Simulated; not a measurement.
# Cu4OsSi2S6, PBE: a self-consistent calculation at fixed positions

Program: an electronic-structure code (development build), plane waves with its own PAW datasets. The cell is a crystal's, with a point defect. It was generated, and needn't be a real material.

## Input

Lengths are in Å, energies in eV and positions fractional. Keys for the starting density, mixing and convergence are left out.

```yaml
crystal:
  lattice:
    - [0.108697, 5.403293, 0.041477]
    - [5.678863, -2.583488, -0.02487]
    - [1.234571, -0.037679, -8.030688]
  atoms:
    - { symbol: Cu, position: [0.717215, 0.414276, 0.869987], spin: 1.0 }
    - { symbol: Cu, position: [0.291674, 0.602098, 0.133776], spin: 1.0 }
    - { symbol: Os, position: [0.979041, 0.980321, 0.025525], spin: -2.0 }
    - { symbol: Cu, position: [0.218119, 0.352984, 0.540525], spin: 1.0 }
    - { symbol: Cu, position: [0.84291, 0.690353, 0.45174], spin: 1.0 }
    - { symbol: Si, position: [0.362627, 0.792253, 0.655731] }
    - { symbol: Si, position: [0.589656, 0.170638, 0.286163] }
    - { symbol: S, position: [0.056835, 0.579284, 0.64959] }
    - { symbol: S, position: [0.509727, 0.45542, 0.375089] }
    - { symbol: S, position: [0.338456, 0.064546, 0.7797] }
    - { symbol: S, position: [0.6012, 0.722585, 0.924349] }
    - { symbol: S, position: [0.876285, 0.25792, 0.102092] }
    - { symbol: S, position: [0.781335, 0.030832, 0.547218] }
kpoints:
  mp_grid: { grid: [4, 3, 3], shift: [0.5, 0.0, 0.5] }
magnetization:
  spin_polarized: true
scf:
  occupations: { method: gaussian, width: 0.1234 }
hamiltonian:
  pseudopotentials: { kind: paw }
  xc: pbe
total_charge: 2
basis:
  ecutwfc: 420
```

## Result

- Free energy: -44579.0579 eV per cell, -3429.1583 eV per atom (its zero depends on the PAW datasets)
- Energy extrapolated to zero smearing: -44579.0304 eV per cell
- Valence electrons: 134
- k-points at the start of the run: 18
- Spin: collinear
- Total spin moment of the cell: about -1.8 μB

Electrons near each atom are the smooth valence density's integral over a sphere (radii in Å: Cu 1.40, Os 1.40, Si 1.40, S 1.32). The spheres may overlap, only waves up to 11 Å⁻¹ are summed, and the values aren't ionic charges. The spin moments are the program's own, from other spheres that don't overlap.

| Atom | Electrons | Spin moment, μB |
|---|---|---|
| Cu 1 | 18.37 | -0.04 |
| Cu 2 | 18.24 | -0.04 |
| Os 3 | 14.55 | -0.79 |
| Cu 4 | 18.98 | -0.02 |
| Cu 5 | 18.80 | -0.02 |
| Si 6 | 4.50 | 0.00 |
| Si 7 | 3.39 | -0.02 |
| S 8 | 6.05 | 0.00 |
| S 9 | 6.00 | -0.02 |
| S 10 | 5.29 | -0.05 |
| S 11 | 5.39 | -0.03 |
| S 12 | 5.72 | -0.02 |
| S 13 | 5.25 | -0.01 |

Long-wave Fourier components of the smooth valence density, as its integral over the cell times exp(-iG·r), in electrons:

| h k l | d, Å | Re | Im |
|---|---|---|---|
| 0 0 1 | 8.029 | -0.53 | 2.66 |
| 0 1 0 | 5.662 | -31.2 | 3.80 |
| 0 1 1 | 5.002 | 22.9 | 1.20 |
| 1 0 0 | 4.957 | 11.7 | 3.87 |
| 1 -1 0 | 4.795 | 16.7 | 2.38 |
| 0 1 -1 | 4.326 | -4.49 | -0.88 |
| 1 0 1 | 4.321 | -14.0 | 4.19 |
| 1 -1 -1 | 4.267 | -30.9 | 6.26 |
| 1 0 -1 | 4.122 | 3.33 | 7.17 |
| 0 0 2 | 4.014 | 34.7 | -4.15 |
| 1 -1 1 | 3.981 | 1.62 | -2.73 |
| 0 1 2 | 3.541 | 0.69 | -0.80 |
| 1 -1 -2 | 3.205 | -15.5 | -0.93 |
| 1 0 2 | 3.203 | -21.7 | -3.05 |

This state isn't known to be the ground state.
